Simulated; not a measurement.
# CaF6K, r2SCAN: a self-consistent calculation at fixed positions

Program: an electronic-structure code (development build), plane waves with its own PAW datasets. The cell is a known structure type with other elements put in, at an estimated volume. It was generated, and needn't be a real material.

## Input

Lengths are in Å, energies in eV and positions fractional. Keys for the starting density, mixing and convergence are left out.

```yaml
crystal:
  lattice:
    - [0.0, 4.571527, 4.571527]
    - [4.571527, 0.0, 4.571527]
    - [4.571527, 4.571527, 0.0]
  atoms:
    - { symbol: Ca, position: [0.5, 0.5, 0.5] }
    - { symbol: F, position: [0.24318, 0.24318, 0.75682] }
    - { symbol: F, position: [0.75682, 0.75682, 0.24318] }
    - { symbol: F, position: [0.75682, 0.24318, 0.24318] }
    - { symbol: F, position: [0.24318, 0.75682, 0.75682] }
    - { symbol: F, position: [0.24318, 0.75682, 0.24318] }
    - { symbol: F, position: [0.75682, 0.24318, 0.75682] }
    - { symbol: K, position: [0.0, 0.0, 0.0] }
kpoints:
  mp_grid: { grid: [4, 4, 4], shift: [0.0, 0.0, 0.0] }
magnetization:
  spin_polarized: false
scf:
  occupations: { method: gaussian, width: 0.2346 }
  lower_state_search: "off"
hamiltonian:
  pseudopotentials: { kind: paw }
  xc: r2scan
basis:
  ecutwfc: 500
```

## Result

- Free energy: -8218.0108 eV per cell, -1027.2513 eV per atom (its zero depends on the PAW datasets)
- Energy extrapolated to zero smearing: -8217.7069 eV per cell
- Valence electrons: 61
- k-points at the start of the run: 8
- Spin: not polarised

Electrons near each atom are the smooth valence density's integral over a sphere (radii in Å: Ca 1.40, F 0.96, K 1.40). The spheres may overlap, only waves up to 11 Å⁻¹ are summed, and the values aren't ionic charges.

| Atom | Electrons |
|---|---|
| Ca 1 | 8.37 |
| F 2 | 6.53 |
| F 3 | 6.53 |
| F 4 | 6.53 |
| F 5 | 6.53 |
| F 6 | 6.53 |
| F 7 | 6.53 |
| K 8 | 8.19 |

Long-wave Fourier components of the smooth valence density, as its integral over the cell times exp(-iG·r), in electrons:

| h k l | d, Å | Re | Im |
|---|---|---|---|
| 0 0 1 | 5.279 | 1.15 | 0.00 |
| 0 1 0 | 5.279 | 1.15 | 0.00 |
| 1 0 0 | 5.279 | 1.15 | 0.00 |
| 1 1 1 | 5.279 | 1.15 | 0.00 |
| 0 1 1 | 4.572 | 26.6 | 0.00 |
| 1 0 1 | 4.572 | 26.6 | 0.00 |
| 1 1 0 | 4.572 | 26.6 | 0.00 |
| 0 1 -1 | 3.233 | 0.11 | 0.00 |
| 1 0 -1 | 3.233 | 0.11 | 0.00 |
| 1 1 2 | 3.233 | 0.11 | 0.00 |
| 1 -1 0 | 3.233 | 0.11 | 0.00 |
| 1 2 1 | 3.233 | 0.11 | 0.00 |
| 2 1 1 | 3.233 | 0.11 | 0.00 |
| 0 1 2 | 2.757 | -1.01 | 0.00 |

This state isn't known to be the ground state.
